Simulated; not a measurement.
# TmPd3, PBE: a self-consistent calculation at fixed positions

Program: an electronic-structure code (development build), plane waves with its own PAW datasets. The cell matches entry 1522421 of the Crystallography Open Database, at 1.005 times its volume per atom.

## Input

Lengths are in Å, energies in eV and positions fractional. Keys for the starting density, mixing and convergence are left out.

```yaml
crystal:
  lattice:
    - [4.06188683, 0.0, 0.0]
    - [0.0, 4.06188683, 0.0]
    - [0.0, 0.0, 4.06188683]
  atoms:
    - { symbol: Tm, position: [0.0, 0.0, 0.0] }
    - { symbol: Pd, position: [0.0, 0.5, 0.5] }
    - { symbol: Pd, position: [0.5, 0.0, 0.5] }
    - { symbol: Pd, position: [0.5, 0.5, 0.0] }
kpoints:
  mp_grid: { grid: [5, 5, 5], shift: [0.0, 0.0, 0.0] }
magnetization:
  spin_polarized: true
scf:
  occupations: { method: gaussian, width: 0.1311 }
hamiltonian:
  pseudopotentials: { kind: paw }
  xc: pbe
basis:
  ecutwfc: 420
```

## Result

- Free energy: -33832.8810 eV per cell, -8458.2203 eV per atom (its zero depends on the PAW datasets)
- Energy extrapolated to zero smearing: -33832.8266 eV per cell
- Valence electrons: 77
- k-points at the start of the run: 63 (the crystal's symmetry wasn't imposed)
- Spin: collinear
- Total spin moment of the cell: about 1.9 μB

Electrons near each atom are the smooth valence density's integral over a sphere (radii in Å: Tm 1.40, Pd 1.40). The spheres may overlap, only waves up to 11 Å⁻¹ are summed, and the values aren't ionic charges. The spin moments are the program's own, from other spheres that don't overlap.

| Atom | Electrons | Spin moment, μB |
|---|---|---|
| Tm 1 | 21.04 | 1.65 |
| Pd 2 | 17.32 | 0.06 |
| Pd 3 | 17.32 | 0.06 |
| Pd 4 | 17.32 | 0.06 |

Long-wave Fourier components of the smooth valence density, as its integral over the cell times exp(-iG·r), in electrons:

| h k l | d, Å | Re | Im |
|---|---|---|---|
| 0 0 1 | 4.062 | 4.09 | 0.00 |
| 0 1 0 | 4.062 | 4.09 | 0.00 |
| 1 0 0 | 4.062 | 4.09 | 0.00 |
| 0 1 1 | 2.872 | 4.05 | 0.00 |
| 0 1 -1 | 2.872 | 4.05 | 0.00 |
| 1 0 1 | 2.872 | 4.05 | 0.00 |
| 1 0 -1 | 2.872 | 4.05 | 0.00 |
| 1 1 0 | 2.872 | 4.05 | 0.00 |
| 1 -1 0 | 2.872 | 4.05 | 0.00 |
| 1 1 1 | 2.345 | 40.7 | 0.00 |
| 1 1 -1 | 2.345 | 40.7 | 0.00 |
| 1 -1 1 | 2.345 | 40.7 | 0.00 |
| 1 -1 -1 | 2.345 | 40.7 | 0.00 |
| 0 0 2 | 2.031 | 34.4 | 0.00 |

This state isn't known to be the ground state. An open f shell has many self-consistent states, and a run often ends in a higher one.
